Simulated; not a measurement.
# SbI2, r2SCAN: a self-consistent calculation at fixed positions

Program: an electronic-structure code (development build), plane waves with its own PAW datasets. The cell is a known structure type with other elements put in, then strained and with its atoms displaced. It was generated, and needn't be a real material.

## Input

Lengths are in Å, energies in eV and positions fractional. Keys for the starting density, mixing and convergence are left out.

```yaml
crystal:
  lattice:
    - [2.039737, 3.663309, 0.06437]
    - [-2.159706, 3.732573, 0.038695]
    - [0.042212, 0.09783, 7.038517]
  atoms:
    - { symbol: Sb, position: [0.995136, 0.004258, 0.003975] }
    - { symbol: I, position: [0.340814, 0.319054, 0.246833] }
    - { symbol: I, position: [0.678064, 0.655046, 0.751753] }
kpoints:
  mp_grid: { grid: [5, 5, 3], shift: [0.5, 0.0, 0.5] }
magnetization:
  spin_polarized: false
scf:
  occupations: { method: fermi_dirac }
  lower_state_search: "off"
hamiltonian:
  pseudopotentials: { kind: paw }
  xc: r2scan
basis:
  ecutwfc: 500
```

## Result

- Free energy: -21554.5735 eV per cell, -7184.8578 eV per atom (its zero depends on the PAW datasets)
- Energy extrapolated to zero smearing: -21554.5353 eV per cell
- Valence electrons: 49
- k-points at the start of the run: 38
- Spin: not polarised

Electrons near each atom are the smooth valence density's integral over a sphere (radii in Å: Sb 1.40, I 1.40). The spheres may overlap, only waves up to 11 Å⁻¹ are summed, and the values aren't ionic charges.

| Atom | Electrons |
|---|---|
| Sb 1 | 13.00 |
| I 2 | 15.09 |
| I 3 | 15.08 |

Long-wave Fourier components of the smooth valence density, as its integral over the cell times exp(-iG·r), in electrons:

| h k l | d, Å | Re | Im |
|---|---|---|---|
| 0 0 1 | 7.036 | 13.7 | -0.31 |
| 0 1 0 | 3.703 | -1.35 | -1.20 |
| 1 1 0 | 3.695 | -1.96 | -0.23 |
| 1 0 0 | 3.599 | -1.27 | 0.98 |
| 0 0 2 | 3.518 | -12.9 | -0.70 |
| 1 1 1 | 3.310 | 28.0 | 0.29 |
| 0 1 1 | 3.280 | -9.54 | -2.12 |
| 0 1 -1 | 3.273 | 28.0 | 1.43 |
| 1 0 1 | 3.237 | -9.50 | 1.09 |
| 1 1 -1 | 3.234 | -9.19 | -0.05 |
| 1 0 -1 | 3.173 | 27.5 | -0.66 |
| 1 1 2 | 2.585 | 17.3 | -0.06 |
| 0 1 2 | 2.554 | 15.6 | 0.14 |
| 1 0 2 | 2.547 | 15.5 | -0.56 |

This state isn't known to be the ground state.
